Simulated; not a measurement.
# S4SnCdCu2, PBE +U: a self-consistent calculation at fixed positions

Program: an electronic-structure code (development build), plane waves with its own PAW datasets. The cell is a known structure type with other elements put in, then strained and with its atoms displaced. It was generated, and needn't be a real material.

## Input

Lengths are in Å, energies in eV and positions fractional. Keys for the starting density, mixing and convergence are left out.

```yaml
crystal:
  lattice:
    - [0.006141, 5.601085, 0.076384]
    - [5.723322, 0.006141, 0.039579]
    - [2.826047, 2.728954, -5.436021]
  atoms:
    - { symbol: S, position: [0.332379, 0.393828, 0.773216] }
    - { symbol: S, position: [0.586008, 0.092037, 0.318688] }
    - { symbol: S, position: [0.872813, 0.892479, 0.668709] }
    - { symbol: S, position: [0.158208, 0.595143, 0.299523] }
    - { symbol: Sn, position: [0.481448, 0.497797, 0.019296] }
    - { symbol: Cd, position: [0.970573, 0.970908, 0.007509] }
    - { symbol: Cu, position: [0.735403, 0.272533, 0.500936] }
    - { symbol: Cu, position: [0.255299, 0.739873, 0.524394] }
kpoints:
  mp_grid: { grid: [4, 4, 4], shift: [0.0, 0.0, 0.5] }
magnetization:
  spin_polarized: true
scf:
  occupations: { method: fermi_dirac, width: 0.0695 }
hamiltonian:
  pseudopotentials: { kind: paw }
  xc: pbe
  hubbard:
    projectors: all-electron-ortho-atomic
    sites: [{ species: Cu, l: d, u: 6.07, j: 0.71 }]
    double_counting: amf
basis:
  ecutwfc: 420
```

## Result

- Free energy: -31139.5563 eV per cell, -3892.4445 eV per atom (its zero depends on the PAW datasets)
- Energy extrapolated to zero smearing: -31139.5554 eV per cell
- Valence electrons: 96
- k-points at the start of the run: 32
- Spin: collinear, with every site's spin moment under 0.01 μB

Electrons near each atom are the smooth valence density's integral over a sphere (radii in Å: S 1.32, Sn 1.40, Cd 1.40, Cu 1.40). The spheres may overlap, only waves up to 11 Å⁻¹ are summed, and the values aren't ionic charges.

| Atom | Electrons |
|---|---|
| S 1 | 5.47 |
| S 2 | 5.37 |
| S 3 | 5.31 |
| S 4 | 5.46 |
| Sn 5 | 12.32 |
| Cd 6 | 18.59 |
| Cu 7 | 18.50 |
| Cu 8 | 18.95 |

Long-wave Fourier components of the smooth valence density, as its integral over the cell times exp(-iG·r), in electrons:

| h k l | d, Å | Re | Im |
|---|---|---|---|
| 0 0 1 | 5.492 | -10.8 | 0.56 |
| 0 1 0 | 5.104 | 2.20 | 3.16 |
| 0 1 1 | 5.047 | 4.60 | 1.51 |
| 1 0 0 | 5.045 | 3.09 | -0.37 |
| 1 0 1 | 4.935 | 8.97 | 1.88 |
| 1 1 1 | 4.006 | -7.36 | 5.20 |
| 1 -1 0 | 3.999 | -6.38 | 2.10 |
| 1 1 0 | 3.283 | 50.7 | 17.7 |
| 1 -1 -1 | 3.248 | 53.6 | -3.99 |
| 1 -1 1 | 3.218 | 52.3 | 9.11 |
| 1 1 2 | 3.192 | 50.2 | -11.9 |
| 0 1 -1 | 3.104 | 8.45 | 1.49 |
| 1 0 -1 | 3.103 | 4.72 | -1.08 |
| 0 1 2 | 3.065 | 10.3 | 1.17 |

This state isn't known to be the ground state.
